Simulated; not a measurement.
# Sn3Rh3Tm3, PBE: a self-consistent calculation at fixed positions

Program: an electronic-structure code (development build), plane waves with its own PAW datasets. The cell is strained, with displaced atoms. It was generated, and needn't be a real material.

## Input

Lengths are in Å, energies in eV and positions fractional. Keys for the starting density, mixing and convergence are left out.

```yaml
crystal:
  lattice:
    - [4.063354, 6.556409, -0.108692]
    - [-3.829681, 6.421498, 0.018836]
    - [-0.062436, -0.025399, 3.725933]
  atoms:
    - { symbol: Sn, position: [0.733697, 0.264396, 0.490229] }
    - { symbol: Sn, position: [0.281673, 0.0087, 0.498381] }
    - { symbol: Sn, position: [0.001682, 0.712327, 0.482487] }
    - { symbol: Rh, position: [0.318444, 0.320803, 0.465246] }
    - { symbol: Rh, position: [0.671201, 0.686546, 0.523401] }
    - { symbol: Tm, position: [0.391555, 0.596594, 0.942978] }
    - { symbol: Tm, position: [0.597378, 0.000742, 0.019827] }
    - { symbol: Tm, position: [0.018916, 0.38477, 0.026173] }
    - { symbol: Rh, position: [0.002858, 0.000502, 0.990999] }
kpoints:
  mp_grid: { grid: [3, 3, 5], shift: [0.5, 0.0, 0.5] }
magnetization:
  spin_polarized: false
scf:
  occupations: { method: fermi_dirac }
  lower_state_search: "off"
hamiltonian:
  pseudopotentials: { kind: paw }
  xc: pbe
basis:
  ecutwfc: 420
```

## Result

- Free energy: -76021.3024 eV per cell, -8446.8114 eV per atom (its zero depends on the PAW datasets)
- Energy extrapolated to zero smearing: -76020.7087 eV per cell
- Valence electrons: 162
- k-points at the start of the run: 23
- Spin: not polarised

Electrons near each atom are the smooth valence density's integral over a sphere (radii in Å: Sn 1.40, Rh 1.40, Tm 1.40). The spheres may overlap, only waves up to 11 Å⁻¹ are summed, and the values aren't ionic charges.

| Atom | Electrons |
|---|---|
| Sn 1 | 12.30 |
| Sn 2 | 12.47 |
| Sn 3 | 12.40 |
| Rh 4 | 16.42 |
| Rh 5 | 16.24 |
| Tm 6 | 20.89 |
| Tm 7 | 20.98 |
| Tm 8 | 21.02 |
| Rh 9 | 16.25 |

Long-wave Fourier components of the smooth valence density, as its integral over the cell times exp(-iG·r), in electrons:

| h k l | d, Å | Re | Im |
|---|---|---|---|
| 1 0 0 | 6.845 | -2.32 | -4.33 |
| 0 1 0 | 6.637 | -0.85 | -2.74 |
| 1 1 0 | 6.486 | -11.1 | 1.45 |
| 1 -1 0 | 3.943 | 3.36 | 20.9 |
| 2 1 0 | 3.848 | 2.88 | -13.2 |
| 1 2 0 | 3.737 | -0.73 | 12.6 |
| 0 0 1 | 3.724 | 10.4 | -0.83 |
| 2 0 0 | 3.422 | 15.1 | -3.26 |
| 1 0 -1 | 3.321 | 5.17 | 3.26 |
| 0 2 0 | 3.318 | 12.8 | -1.99 |
| 0 1 1 | 3.277 | -2.21 | -5.25 |
| 1 1 -1 | 3.248 | 6.57 | -9.31 |
| 2 2 0 | 3.243 | 27.8 | 2.36 |
| 1 0 1 | 3.224 | 7.41 | -7.73 |

This state isn't known to be the ground state.
